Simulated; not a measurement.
# Ag2Hg2As2S6, PBE: a self-consistent calculation at fixed positions

Program: an electronic-structure code (development build), plane waves with its own PAW datasets. The cell is disordered. It was generated, and needn't be a real material.

## Input

Lengths are in Å, energies in eV and positions fractional. Keys for the starting density, mixing and convergence are left out.

```yaml
crystal:
  lattice:
    - [6.933266, -0.695519, -0.248737]
    - [-1.61557, 6.224875, -0.315482]
    - [0.952832, 2.549248, 6.253845]
  atoms:
    - { symbol: Ag, position: [0.058447, 0.814165, 0.409426] }
    - { symbol: Ag, position: [0.906187, 0.450105, 0.864493] }
    - { symbol: Hg, position: [0.308252, 0.899297, 0.738896] }
    - { symbol: Hg, position: [0.573923, 0.958282, 0.050249] }
    - { symbol: As, position: [0.152076, 0.141692, 0.977398] }
    - { symbol: As, position: [0.510463, 0.545339, 0.919501] }
    - { symbol: S, position: [0.463597, 0.19344, 0.299634] }
    - { symbol: S, position: [0.198085, 0.301544, 0.512491] }
    - { symbol: S, position: [0.727662, 0.619252, 0.221407] }
    - { symbol: S, position: [0.573807, 0.372024, 0.6125] }
    - { symbol: S, position: [0.184391, 0.57627, 0.148454] }
    - { symbol: S, position: [0.883927, 0.92089, 0.75684] }
kpoints:
  mp_grid: { grid: [3, 3, 3], shift: [0.0, 0.0, 0.0] }
magnetization:
  spin_polarized: false
scf:
  occupations: { method: fermi_dirac }
  lower_state_search: "off"
hamiltonian:
  pseudopotentials: { kind: paw }
  xc: pbe
basis:
  ecutwfc: 420
```

## Result

- Free energy: -57925.9837 eV per cell, -4827.1653 eV per atom (its zero depends on the PAW datasets)
- Energy extrapolated to zero smearing: -57925.8742 eV per cell
- Valence electrons: 144
- k-points at the start of the run: 14
- Spin: not polarised

Electrons near each atom are the smooth valence density's integral over a sphere (radii in Å: Ag 1.40, Hg 1.40, As 1.40, S 1.32). The spheres may overlap, only waves up to 11 Å⁻¹ are summed, and the values aren't ionic charges.

| Atom | Electrons |
|---|---|
| Ag 1 | 17.83 |
| Ag 2 | 17.84 |
| Hg 3 | 18.53 |
| Hg 4 | 18.50 |
| As 5 | 13.61 |
| As 6 | 13.68 |
| S 7 | 5.05 |
| S 8 | 4.97 |
| S 9 | 5.06 |
| S 10 | 5.05 |
| S 11 | 5.06 |
| S 12 | 5.05 |

Long-wave Fourier components of the smooth valence density, as the integral over the cell of the density times exp(-iG·r), in electrons:

| h k l | d, Å | Re | Im |
|---|---|---|---|
| 1 0 0 | 6.435 | -0.29 | -15.3 |
| 0 0 1 | 6.433 | 31.4 | 19.3 |
| 0 1 0 | 5.716 | 10.3 | 13.8 |
| 1 -1 0 | 5.415 | -7.96 | -22.0 |
| 0 1 1 | 5.195 | 0.58 | -14.0 |
| 1 0 1 | 5.036 | -12.2 | 10.6 |
| 1 -1 -1 | 4.497 | -6.06 | 34.1 |
| 1 0 -1 | 4.181 | -21.2 | 10.6 |
| 1 -1 1 | 3.861 | -0.34 | 15.0 |
| 0 1 -1 | 3.714 | -6.86 | -4.35 |
| 1 1 1 | 3.702 | 10.4 | -19.1 |
| 1 1 0 | 3.642 | -4.28 | -18.6 |
| 2 -1 0 | 3.412 | -9.17 | -21.0 |
| 0 1 2 | 3.300 | -0.40 | -27.5 |

This state isn't known to be the ground state.
